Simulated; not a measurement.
# Pu2Cl6, PBE: a self-consistent calculation at fixed positions

Program: an electronic-structure code (development build), plane waves with its own PAW datasets. The cell matches entry 1536863 of the Crystallography Open Database, at 1.040 times its volume per atom.

## Input

Lengths are in Å, energies in eV and positions fractional. Keys for the starting density, mixing and convergence are left out.

```yaml
crystal:
  lattice:
    - [7.478152, 0.0, 0.0]
    - [-3.739076, 6.476272, 0.0]
    - [0.0, 0.0, 4.294364]
  atoms:
    - { symbol: Pu, position: [0.3333, 0.6667, 0.25] }
    - { symbol: Pu, position: [0.6666, 0.3333, 0.75] }
    - { symbol: Cl, position: [0.375, 0.292, 0.25] }
    - { symbol: Cl, position: [0.083, 0.375, 0.75] }
    - { symbol: Cl, position: [0.708, 0.083, 0.25] }
    - { symbol: Cl, position: [0.625, 0.708, 0.75] }
    - { symbol: Cl, position: [0.917, 0.625, 0.25] }
    - { symbol: Cl, position: [0.292, 0.917, 0.75] }
kpoints:
  mp_grid: { grid: [3, 3, 4], shift: [0.0, 0.0, 0.5] }
magnetization:
  spin_polarized: false
scf:
  occupations: { method: fermi_dirac }
  lower_state_search: "off"
hamiltonian:
  pseudopotentials: { kind: paw }
  xc: pbe
basis:
  ecutwfc: 420
```

## Result

- Free energy: -36630.5047 eV per cell, -4578.8131 eV per atom (its zero depends on the PAW datasets)
- Energy extrapolated to zero smearing: -36629.7623 eV per cell
- Valence electrons: 74
- k-points at the start of the run: 10
- Spin: not polarised

Electrons near each atom are the smooth valence density's integral over a sphere (radii in Å: Pu 1.40, Cl 1.28). The spheres may overlap, only waves up to 11 Å⁻¹ are summed, and the values aren't ionic charges.

| Atom | Electrons |
|---|---|
| Pu 1 | 13.02 |
| Pu 2 | 13.02 |
| Cl 3 | 6.21 |
| Cl 4 | 6.21 |
| Cl 5 | 6.21 |
| Cl 6 | 6.21 |
| Cl 7 | 6.21 |
| Cl 8 | 6.21 |

Long-wave Fourier components of the smooth valence density, as the integral over the cell of the density times exp(-iG·r), in electrons:

| h k l | d, Å | Re | Im |
|---|---|---|---|
| 0 1 0 | 6.476 | -14.2 | 0.00 |
| 1 0 0 | 6.476 | -14.2 | 0.00 |
| 1 -1 0 | 6.476 | -14.2 | 0.00 |
| 1 1 0 | 3.739 | 7.91 | 0.01 |
| 1 -2 0 | 3.739 | 7.91 | 0.01 |
| 2 -1 0 | 3.739 | 7.91 | 0.01 |
| 0 1 1 | 3.579 | 8.95 | 0.00 |
| 0 1 -1 | 3.579 | -8.95 | 0.00 |
| 1 0 1 | 3.579 | -8.95 | 0.00 |
| 1 0 -1 | 3.579 | 8.95 | 0.00 |
| 1 -1 1 | 3.579 | 8.95 | 0.00 |
| 1 -1 -1 | 3.579 | -8.95 | 0.00 |
| 0 2 0 | 3.238 | -10.7 | 0.00 |
| 2 0 0 | 3.238 | -10.7 | -0.01 |

This state isn't known to be the ground state.
